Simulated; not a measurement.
# Hg2Yb2, PBE +U: a self-consistent calculation at fixed positions

Program: an electronic-structure code (development build), plane waves with its own PAW datasets. The cell is strained, with displaced atoms. It was generated, and needn't be a real material.

## Input

Lengths are in Å, energies in eV and positions fractional. Keys for the starting density, mixing and convergence are left out.

```yaml
crystal:
  lattice:
    - [3.57149, -0.031168, -3.667703]
    - [-0.02344, 3.535793, 0.007728]
    - [3.697967, -0.015711, 3.794179]
  atoms:
    - { symbol: Hg, position: [0.005066, 0.969163, 0.010551] }
    - { symbol: Hg, position: [0.515634, 0.109498, 0.464869] }
    - { symbol: Yb, position: [0.086095, 0.443448, 0.476053], spin: 1.0 }
    - { symbol: Yb, position: [0.403895, 0.52735, 0.04932], spin: -1.0 }
kpoints:
  mp_grid: { grid: [4, 5, 4], shift: [0.5, 0.5, 0.0] }
magnetization:
  spin_polarized: true
scf:
  occupations: { method: cold, width: 0.0116 }
hamiltonian:
  pseudopotentials: { kind: paw }
  xc: pbe
  hubbard:
    projectors: all-electron-ortho-atomic
    sites: [{ species: Yb, l: f, u_eff: 5.03 }]
basis:
  ecutwfc: 420
```

## Result

- Free energy: -55215.5236 eV per cell, -13803.8809 eV per atom (its zero depends on the PAW datasets)
- Energy extrapolated to zero smearing: -55215.5236 eV per cell
- Valence electrons: 88
- k-points at the start of the run: 40
- Spin: collinear, with every site's spin moment under 0.01 μB

Electrons near each atom are the smooth valence density's integral over a sphere (radii in Å: Hg 1.40, Yb 1.40). The spheres may overlap, only waves up to 11 Å⁻¹ are summed, and the values aren't ionic charges.

| Atom | Electrons |
|---|---|
| Hg 1 | 18.77 |
| Hg 2 | 18.82 |
| Yb 3 | 22.35 |
| Yb 4 | 22.39 |

Long-wave Fourier components of the smooth valence density, as the integral over the cell of the density times exp(-iG·r), in electrons:

| h k l | d, Å | Re | Im |
|---|---|---|---|
| 0 0 1 | 5.296 | -0.37 | -14.3 |
| 1 0 0 | 5.117 | 0.77 | -21.3 |
| 1 0 -1 | 3.729 | 3.02 | -6.94 |
| 1 0 1 | 3.633 | -5.79 | 2.01 |
| 0 1 0 | 3.535 | -9.90 | -9.46 |
| 0 1 -1 | 2.949 | 4.19 | 14.0 |
| 0 1 1 | 2.932 | 1.03 | 22.6 |
| 1 -1 0 | 2.926 | 3.23 | 14.4 |
| 1 1 0 | 2.892 | 2.18 | 20.2 |
| 0 0 2 | 2.648 | 47.9 | -1.06 |
| 1 -1 -1 | 2.572 | 35.0 | 2.47 |
| 1 1 -1 | 2.560 | 41.1 | -1.47 |
| 2 0 0 | 2.559 | 33.3 | -1.99 |
| 1 -1 1 | 2.551 | 41.7 | 1.24 |

This state isn't known to be the ground state.
